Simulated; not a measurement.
# V4Ni8Sn4, r2SCAN: a self-consistent calculation at fixed positions

Program: an electronic-structure code (development build), plane waves with its own PAW datasets. The cell is a slab in vacuum. It was generated, and needn't be a real material.

## Input

Lengths are in Å, energies in eV and positions fractional. Keys for the starting density, mixing and convergence are left out.

```yaml
crystal:
  lattice:
    - [4.216243, 0.0, 0.0]
    - [2.292226, 3.696987, 0.0]
    - [0.0, 0.0, 30.23363767]
  atoms:
    - { symbol: V, position: [0.557987, 0.523548, 0.28114381] }
    - { symbol: V, position: [0.938582, 0.883526, 0.39634987] }
    - { symbol: V, position: [0.317984, 0.223495, 0.51617744] }
    - { symbol: V, position: [0.722093, 0.54506, 0.627559] }
    - { symbol: Ni, position: [0.59758, 0.539057, 0.37001934] }
    - { symbol: Ni, position: [0.978347, 0.881865, 0.48394882] }
    - { symbol: Ni, position: [0.371286, 0.199992, 0.59834912] }
    - { symbol: Ni, position: [0.751997, 0.572563, 0.71885619] }
    - { symbol: Ni, position: [0.896063, 0.878471, 0.31054395] }
    - { symbol: Ni, position: [0.291922, 0.195719, 0.42596833] }
    - { symbol: Ni, position: [0.67796, 0.552603, 0.541967] }
    - { symbol: Ni, position: [0.066648, 0.884046, 0.65676712] }
    - { symbol: Sn, position: [0.234401, 0.220953, 0.337561] }
    - { symbol: Sn, position: [0.620188, 0.56261, 0.4537587] }
    - { symbol: Sn, position: [0.036173, 0.888657, 0.57241051] }
    - { symbol: Sn, position: [0.399303, 0.21863, 0.68821191] }
kpoints:
  mp_grid: { grid: [5, 5, 1], shift: [0.0, 0.5, 0.0] }
magnetization:
  spin_polarized: false
scf:
  occupations: { method: fermi_dirac }
  lower_state_search: "off"
hamiltonian:
  pseudopotentials: { kind: paw }
  xc: r2scan
efield:
  axis: 3
  dipole_correction: true
  amplitude: -0.055
basis:
  ecutwfc: 500
```

## Result

- Free energy: -82581.5785 eV per cell, -5161.3487 eV per atom (its zero depends on the PAW datasets)
- Energy extrapolated to zero smearing: -82581.2871 eV per cell
- Valence electrons: 252
- k-points at the start of the run: 13
- Spin: not polarised

Electrons near each atom are the smooth valence density's integral over a sphere (radii in Å: V 1.40, Ni 1.38, Sn 1.40). The spheres may overlap, only waves up to 11 Å⁻¹ are summed, and the values aren't ionic charges.

| Atom | Electrons |
|---|---|
| V 1 | 11.78 |
| V 2 | 12.22 |
| V 3 | 12.21 |
| V 4 | 12.18 |
| Ni 5 | 17.95 |
| Ni 6 | 17.89 |
| Ni 7 | 18.00 |
| Ni 8 | 17.39 |
| Ni 9 | 17.84 |
| Ni 10 | 17.92 |
| Ni 11 | 17.97 |
| Ni 12 | 17.83 |
| Sn 13 | 12.56 |
| Sn 14 | 12.63 |
| Sn 15 | 12.67 |
| Sn 16 | 12.47 |

Long-wave Fourier components of the smooth valence density, as its integral over the cell times exp(-iG·r), in electrons:

| h k l | d, Å | Re | Im |
|---|---|---|---|
| 0 0 1 | 30.234 | -171 | 1.27 |
| 0 0 2 | 15.117 | 19.4 | 0.08 |
| 0 0 3 | 10.078 | 52.1 | -1.00 |
| 0 0 4 | 7.558 | -18.2 | -1.80 |
| 0 0 5 | 6.047 | -24.2 | 4.52 |
| 0 0 6 | 5.039 | 11.4 | -1.68 |
| 0 0 7 | 4.319 | 18.9 | -3.21 |
| 0 0 8 | 3.779 | -14.5 | 1.57 |
| 1 1 0 | 3.740 | 0.85 | -6.80 |
| 1 1 1 | 3.712 | 9.96 | -11.2 |
| 1 1 -1 | 3.712 | -10.1 | 16.5 |
| 0 1 0 | 3.697 | -6.96 | 9.12 |
| 0 1 1 | 3.670 | 0.56 | -5.28 |
| 0 1 -1 | 3.670 | -4.35 | 1.14 |

This state isn't known to be the ground state.
